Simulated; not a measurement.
# Fe2Ge2Pr, PBE: a self-consistent calculation at fixed positions

Program: an electronic-structure code (development build), plane waves with its own PAW datasets. The cell is strained, with displaced atoms. It was generated, and needn't be a real material.

## Input

Lengths are in Å, energies in eV and positions fractional. Keys for the starting density, mixing and convergence are left out.

```yaml
crystal:
  lattice:
    - [0.011136, 4.154726, 0.040262]
    - [4.120472, 0.011136, 0.003158]
    - [2.061739, 2.031106, -5.237293]
  atoms:
    - { symbol: Fe, position: [0.765587, 0.250468, 0.462622] }
    - { symbol: Fe, position: [0.228925, 0.735534, 0.501242] }
    - { symbol: Ge, position: [0.398636, 0.376754, 0.256709] }
    - { symbol: Ge, position: [0.597604, 0.615338, 0.741456] }
    - { symbol: Pr, position: [0.032458, 0.98621, 0.005257] }
kpoints:
  mp_grid: { grid: [5, 5, 4], shift: [0.0, 0.5, 0.5] }
magnetization:
  spin_polarized: false
scf:
  occupations: { method: fermi_dirac }
  lower_state_search: "off"
hamiltonian:
  pseudopotentials: { kind: paw }
  xc: pbe
basis:
  ecutwfc: 420
```

## Result

- Free energy: -24486.6810 eV per cell, -4897.3362 eV per atom (its zero depends on the PAW datasets)
- Energy extrapolated to zero smearing: -24486.4229 eV per cell
- Valence electrons: 73
- k-points at the start of the run: 50
- Spin: not polarised

Electrons near each atom are the smooth valence density's integral over a sphere (radii in Å: Fe 1.40, Ge 1.40, Pr 1.40). The spheres may overlap, only waves up to 11 Å⁻¹ are summed, and the values aren't ionic charges.

| Atom | Electrons |
|---|---|
| Fe 1 | 15.81 |
| Fe 2 | 15.73 |
| Ge 3 | 13.33 |
| Ge 4 | 13.16 |
| Pr 5 | 10.41 |

Long-wave Fourier components of the smooth valence density, as the integral over the cell of the density times exp(-iG·r), in electrons:

| h k l | d, Å | Re | Im |
|---|---|---|---|
| 0 0 1 | 5.258 | -19.7 | -3.54 |
| 1 0 0 | 3.890 | -7.41 | -1.72 |
| 0 1 0 | 3.838 | -9.79 | 0.20 |
| 1 0 1 | 3.838 | -4.47 | -1.98 |
| 0 1 1 | 3.835 | -8.56 | -0.33 |
| 1 1 1 | 2.933 | 1.55 | -3.99 |
| 1 -1 0 | 2.918 | 1.48 | -1.18 |
| 1 0 -1 | 2.705 | 11.0 | -0.26 |
| 0 1 -1 | 2.672 | 21.1 | 0.55 |
| 0 1 2 | 2.668 | 22.9 | 1.72 |
| 1 0 2 | 2.654 | 17.2 | -1.55 |
| 0 0 2 | 2.629 | 6.43 | 4.11 |
| 1 1 0 | 2.578 | 28.2 | 0.88 |
| 1 -1 -1 | 2.565 | 25.6 | -3.96 |

This state isn't known to be the ground state. Spin polarisation was switched off, and a magnetic state may lie much lower.
